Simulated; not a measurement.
# Mg4Sb4Eu2, PBE: a self-consistent calculation at fixed positions

Program: an electronic-structure code (development build), plane waves with its own PAW datasets. The cell is strained, with displaced atoms. It was generated, and needn't be a real material.

## Input

Lengths are in Å, energies in eV and positions fractional. Keys for the starting density, mixing and convergence are left out.

```yaml
crystal:
  lattice:
    - [7.102864, 4.174943, 0.080605]
    - [-2.288008, 4.037049, -0.01003]
    - [0.074554, 0.023991, 7.781952]
  atoms:
    - { symbol: Mg, position: [0.160337, 0.507444, 0.629568] }
    - { symbol: Mg, position: [0.658193, 0.997959, 0.640697] }
    - { symbol: Mg, position: [0.348328, 0.99246, 0.367484] }
    - { symbol: Mg, position: [0.840015, 0.492373, 0.36851] }
    - { symbol: Sb, position: [0.351381, 0.011467, 0.74308] }
    - { symbol: Sb, position: [0.834627, 0.487961, 0.750512] }
    - { symbol: Sb, position: [0.171894, 0.521865, 0.248168] }
    - { symbol: Sb, position: [0.663273, 0.009284, 0.253589] }
    - { symbol: Eu, position: [0.999022, 0.001296, 0.996963] }
    - { symbol: Eu, position: [0.49947, 0.545552, 0.994486] }
kpoints:
  mp_grid: { grid: [3, 4, 3], shift: [0.5, 0.5, 0.5] }
magnetization:
  spin_polarized: false
scf:
  occupations: { method: fermi_dirac }
  lower_state_search: "off"
hamiltonian:
  pseudopotentials: { kind: paw }
  xc: pbe
basis:
  ecutwfc: 420
```

## Result

- Free energy: -51159.5182 eV per cell, -5115.9518 eV per atom (its zero depends on the PAW datasets)
- Energy extrapolated to zero smearing: -51158.5699 eV per cell
- Valence electrons: 134
- k-points at the start of the run: 18
- Spin: not polarised

Electrons near each atom are the smooth valence density's integral over a sphere (radii in Å: Mg 1.40, Sb 1.40, Eu 1.40). The spheres may overlap, only waves up to 11 Å⁻¹ are summed, and the values aren't ionic charges.

| Atom | Electrons |
|---|---|
| Mg 1 | 8.84 |
| Mg 2 | 8.94 |
| Mg 3 | 8.91 |
| Mg 4 | 8.85 |
| Sb 5 | 13.28 |
| Sb 6 | 13.25 |
| Sb 7 | 13.24 |
| Sb 8 | 13.26 |
| Eu 9 | 14.69 |
| Eu 10 | 14.72 |

Long-wave Fourier components of the smooth valence density, as its integral over the cell times exp(-iG·r), in electrons:

| h k l | d, Å | Re | Im |
|---|---|---|---|
| 1 0 0 | 8.237 | -2.40 | 0.68 |
| 0 0 1 | 7.781 | 5.02 | 1.04 |
| 1 0 1 | 5.713 | -0.60 | -0.36 |
| 1 0 -1 | 5.601 | 1.85 | 1.09 |
| 0 1 0 | 4.640 | 0.64 | 3.23 |
| 2 0 0 | 4.118 | -8.51 | 1.75 |
| 1 1 0 | 4.070 | -14.1 | -1.63 |
| 1 -1 0 | 4.015 | -19.7 | 3.70 |
| 0 1 -1 | 3.993 | -1.98 | 2.95 |
| 0 1 1 | 3.977 | 2.06 | 3.09 |
| 0 0 2 | 3.890 | -23.1 | 0.75 |
| 2 0 1 | 3.670 | 14.8 | 2.13 |
| 1 1 1 | 3.615 | 49.3 | -5.16 |
| 2 0 -1 | 3.611 | 46.1 | -3.00 |

This state isn't known to be the ground state.
